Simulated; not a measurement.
# Dy4Pb2Pd4, r2SCAN: a self-consistent calculation at fixed positions

Program: an electronic-structure code (development build), plane waves with its own PAW datasets. The cell matches entry 1532876 of the Crystallography Open Database, at 0.976 times its volume per atom.

## Input

Lengths are in Å, energies in eV and positions fractional. Keys for the starting density, mixing and convergence are left out.

```yaml
crystal:
  lattice:
    - [7.68811991, 0.0, 0.0]
    - [0.0, 7.68811991, 0.0]
    - [0.0, 0.0, 3.62773703]
  atoms:
    - { symbol: Dy, position: [0.1726, 0.6726, 0.5] }
    - { symbol: Dy, position: [0.3274, 0.1726, 0.5] }
    - { symbol: Dy, position: [0.8274, 0.3274, 0.5] }
    - { symbol: Dy, position: [0.6726, 0.8274, 0.5] }
    - { symbol: Pb, position: [0.0, 0.0, 0.0] }
    - { symbol: Pb, position: [0.5, 0.5, 0.0] }
    - { symbol: Pd, position: [0.3741, 0.8741, 0.0] }
    - { symbol: Pd, position: [0.1259, 0.3741, 0.0] }
    - { symbol: Pd, position: [0.6259, 0.1259, 0.0] }
    - { symbol: Pd, position: [0.8741, 0.6259, 0.0] }
kpoints:
  mp_grid: { grid: [3, 3, 5], shift: [0.5, 0.5, 0.0] }
magnetization:
  spin_polarized: false
scf:
  occupations: { method: fermi_dirac }
  lower_state_search: standard
hamiltonian:
  pseudopotentials: { kind: paw }
  xc: r2scan
basis:
  ecutwfc: 500
```

## Result

- Free energy: -94246.8940 eV per cell, -9424.6894 eV per atom (its zero depends on the PAW datasets)
- Energy extrapolated to zero smearing: -94246.2918 eV per cell
- Valence electrons: 180
- k-points at the start of the run: 23 (the crystal's symmetry wasn't imposed)
- Spin: not polarised

Electrons near each atom are the smooth valence density's integral over a sphere (radii in Å: Dy 1.40, Pb 1.40, Pd 1.40). The spheres may overlap, only waves up to 11 Å⁻¹ are summed, and the values aren't ionic charges.

| Atom | Electrons |
|---|---|
| Dy 1 | 17.93 |
| Dy 2 | 17.93 |
| Dy 3 | 17.93 |
| Dy 4 | 17.93 |
| Pb 5 | 12.15 |
| Pb 6 | 12.15 |
| Pd 7 | 17.46 |
| Pd 8 | 17.46 |
| Pd 9 | 17.46 |
| Pd 10 | 17.46 |

Long-wave Fourier components of the smooth valence density, as its integral over the cell times exp(-iG·r), in electrons:

| h k l | d, Å | Re | Im |
|---|---|---|---|
| 1 1 0 | 5.436 | -23.2 | 0.00 |
| 1 -1 0 | 5.436 | -23.2 | 0.00 |
| 0 2 0 | 3.844 | -15.0 | 0.00 |
| 2 0 0 | 3.844 | -15.0 | 0.00 |
| 0 0 1 | 3.628 | 14.5 | 0.00 |
| 1 2 0 | 3.438 | -3.66 | 0.00 |
| 1 -2 0 | 3.438 | 3.69 | 0.00 |
| 2 1 0 | 3.438 | 3.69 | 0.00 |
| 2 -1 0 | 3.438 | -3.66 | 0.00 |
| 1 1 1 | 3.018 | 2.96 | 0.00 |
| 1 1 -1 | 3.018 | 2.96 | 0.00 |
| 1 -1 1 | 3.018 | 2.96 | 0.00 |
| 1 -1 -1 | 3.018 | 2.96 | 0.00 |
| 2 2 0 | 2.718 | 28.3 | 0.00 |

This state isn't known to be the ground state.
